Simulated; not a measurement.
# ErTe, r2SCAN: a self-consistent calculation at fixed positions

Program: an electronic-structure code (development build), plane waves with its own PAW datasets. The cell is strained, with displaced atoms. It was generated, and needn't be a real material.

## Input

Lengths are in Å, energies in eV and positions fractional. Keys for the starting density, mixing and convergence are left out.

```yaml
crystal:
  lattice:
    - [-0.124358, 2.942141, 3.099903]
    - [3.126105, -0.11791, 3.093454]
    - [3.136958, 2.946545, -0.128762]
  atoms:
    - { symbol: Er, position: [0.011494, 0.004167, 0.98925] }
    - { symbol: Te, position: [0.525826, 0.488153, 0.504135] }
kpoints:
  mp_grid: { grid: [5, 5, 5], shift: [0.5, 0.0, 0.5] }
magnetization:
  spin_polarized: false
scf:
  occupations: { method: fermi_dirac }
  lower_state_search: standard
hamiltonian:
  pseudopotentials: { kind: paw }
  xc: r2scan
basis:
  ecutwfc: 500
```

## Result

- Free energy: -19095.1108 eV per cell, -9547.5554 eV per atom (its zero depends on the PAW datasets)
- Energy extrapolated to zero smearing: -19094.9218 eV per cell
- Valence electrons: 38
- k-points at the start of the run: 63
- Spin: not polarised

Electrons near each atom are the smooth valence density's integral over a sphere (radii in Å: Er 1.40, Te 1.40). The spheres may overlap, only waves up to 11 Å⁻¹ are summed, and the values aren't ionic charges.

| Atom | Electrons |
|---|---|
| Er 1 | 19.99 |
| Te 2 | 14.32 |

Long-wave Fourier components of the smooth valence density, as its integral over the cell times exp(-iG·r), in electrons:

| h k l | d, Å | Re | Im |
|---|---|---|---|
| 0 0 1 | 3.649 | 5.21 | 1.39 |
| 1 0 0 | 3.641 | 5.34 | 0.61 |
| 0 1 0 | 3.640 | 5.27 | -1.25 |
| 1 1 1 | 3.456 | 5.31 | 0.72 |
| 0 1 1 | 3.190 | 25.1 | 1.11 |
| 1 1 0 | 3.157 | 24.8 | -2.34 |
| 1 0 1 | 3.000 | 23.8 | -1.83 |
| 1 0 -1 | 2.295 | 18.8 | -2.63 |
| 1 -1 0 | 2.228 | 18.2 | -2.14 |
| 0 1 -1 | 2.220 | 18.2 | -0.40 |
| 1 2 1 | 2.196 | 18.2 | -0.92 |
| 1 1 2 | 2.145 | 17.6 | -0.50 |
| 2 1 1 | 2.132 | 17.2 | -2.90 |
| 1 -1 -1 | 1.947 | 4.43 | 0.06 |

This state isn't known to be the ground state.
